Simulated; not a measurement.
# Sb2Ta2Ba, PBEsol: a self-consistent calculation at fixed positions

Program: an electronic-structure code (development build), plane waves with its own PAW datasets. The cell is a known structure type with other elements put in, at an estimated volume. It was generated, and needn't be a real material.

## Input

Lengths are in Å, energies in eV and positions fractional. Keys for the starting density, mixing and convergence are left out.

```yaml
crystal:
  lattice:
    - [2.401399, 4.159341, 0.0]
    - [-2.401399, 4.159341, 0.0]
    - [0.0, 0.0, 8.12325]
  atoms:
    - { symbol: Sb, position: [0.3333, 0.3334, 0.2641] }
    - { symbol: Sb, position: [0.6667, 0.6666, 0.7359] }
    - { symbol: Ta, position: [0.3333, 0.3334, 0.6274] }
    - { symbol: Ta, position: [0.6667, 0.6666, 0.3726] }
    - { symbol: Ba, position: [0.0, 0.0, 0.0] }
kpoints:
  mp_grid: { grid: [4, 4, 3], shift: [0.0, 0.0, 0.0] }
magnetization:
  spin_polarized: false
scf:
  occupations: { method: methfessel_paxton, width: 0.0164 }
  lower_state_search: "off"
hamiltonian:
  pseudopotentials: { kind: paw }
  xc: pbesol
basis:
  ecutwfc: 420
```

## Result

- Free energy: -38290.5895 eV per cell, -7658.1179 eV per atom (its zero depends on the PAW datasets)
- Energy extrapolated to zero smearing: -38290.5893 eV per cell
- Valence electrons: 66
- k-points at the start of the run: 17
- Spin: not polarised

Electrons near each atom are the smooth valence density's integral over a sphere (radii in Å: Sb 1.40, Ta 1.40, Ba 1.40). The spheres may overlap, only waves up to 11 Å⁻¹ are summed, and the values aren't ionic charges.

| Atom | Electrons |
|---|---|
| Sb 1 | 13.25 |
| Sb 2 | 13.25 |
| Ta 3 | 10.85 |
| Ta 4 | 10.85 |
| Ba 5 | 7.38 |

Long-wave Fourier components of the smooth valence density, as its integral over the cell times exp(-iG·r), in electrons:

| h k l | d, Å | Re | Im |
|---|---|---|---|
| 0 0 1 | 8.123 | -10.3 | 0.00 |
| 0 1 0 | 4.159 | -14.5 | 0.00 |
| 1 1 0 | 4.159 | -14.5 | 0.00 |
| 1 0 0 | 4.159 | -14.5 | 0.00 |
| 0 0 2 | 4.062 | -16.8 | 0.00 |
| 0 1 1 | 3.702 | 3.25 | 0.00 |
| 0 1 -1 | 3.702 | 19.1 | 0.00 |
| 1 1 1 | 3.702 | 19.1 | 0.00 |
| 1 1 -1 | 3.702 | 3.24 | 0.00 |
| 1 0 1 | 3.702 | 3.24 | 0.00 |
| 1 0 -1 | 3.702 | 19.1 | 0.00 |
| 0 1 2 | 2.906 | 3.84 | 0.00 |
| 0 1 -2 | 2.906 | 20.0 | 0.00 |
| 1 1 2 | 2.906 | 20.0 | 0.00 |

This state isn't known to be the ground state.
